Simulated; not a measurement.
# CoP2Li, r2SCAN: a self-consistent calculation at fixed positions

Program: an electronic-structure code (development build), plane waves with its own PAW datasets. The cell is a known structure type with other elements put in, then strained and with its atoms displaced. It was generated, and needn't be a real material.

## Input

Lengths are in Å, energies in eV and positions fractional. Keys for the starting density, mixing and convergence are left out.

```yaml
crystal:
  lattice:
    - [0.04925, 2.929788, 2.963135]
    - [2.944161, 0.058516, 2.953869]
    - [2.986911, 2.963272, 0.015765]
  atoms:
    - { symbol: Co, position: [0.502313, 0.541047, 0.506286] }
    - { symbol: P, position: [0.248314, 0.254636, 0.22661] }
    - { symbol: P, position: [0.725708, 0.793152, 0.737897] }
    - { symbol: Li, position: [0.001714, 0.001375, 0.997055] }
kpoints:
  mp_grid: { grid: [5, 5, 5], shift: [0.0, 0.0, 0.5] }
magnetization:
  spin_polarized: false
scf:
  occupations: { method: fermi_dirac }
  lower_state_search: "off"
hamiltonian:
  pseudopotentials: { kind: paw }
  xc: r2scan
basis:
  ecutwfc: 500
```

## Result

- Free energy: -6855.2019 eV per cell, -1713.8005 eV per atom (its zero depends on the PAW datasets)
- Energy extrapolated to zero smearing: -6855.1766 eV per cell
- Valence electrons: 30
- k-points at the start of the run: 63
- Spin: not polarised

Electrons near each atom are the smooth valence density's integral over a sphere (radii in Å: Co 1.39, P 1.39, Li 1.40). The spheres may overlap, only waves up to 11 Å⁻¹ are summed, and the values aren't ionic charges.

| Atom | Electrons |
|---|---|
| Co 1 | 16.84 |
| P 2 | 4.52 |
| P 3 | 4.52 |
| Li 4 | 3.22 |

Long-wave Fourier components of the smooth valence density, as its integral over the cell times exp(-iG·r), in electrons:

| h k l | d, Å | Re | Im |
|---|---|---|---|
| 1 1 1 | 3.438 | -11.2 | 4.14 |
| 0 0 1 | 3.413 | -11.3 | 0.58 |
| 1 0 0 | 3.361 | -11.7 | 0.14 |
| 0 1 0 | 3.347 | -10.4 | 3.32 |
| 1 1 0 | 2.950 | 10.6 | -3.18 |
| 0 1 1 | 2.940 | 10.5 | -3.52 |
| 1 0 1 | 2.916 | 11.0 | -1.31 |
| 1 1 2 | 2.104 | 11.8 | -3.32 |
| 1 2 1 | 2.085 | 10.6 | -5.47 |
| 2 1 1 | 2.083 | 11.7 | -3.13 |
| 1 0 -1 | 2.080 | 12.2 | 0.18 |
| 0 1 -1 | 2.065 | 11.8 | -2.36 |
| 1 -1 0 | 2.039 | 11.5 | 2.48 |
| 1 2 2 | 1.790 | -5.60 | 4.95 |

This state isn't known to be the ground state.
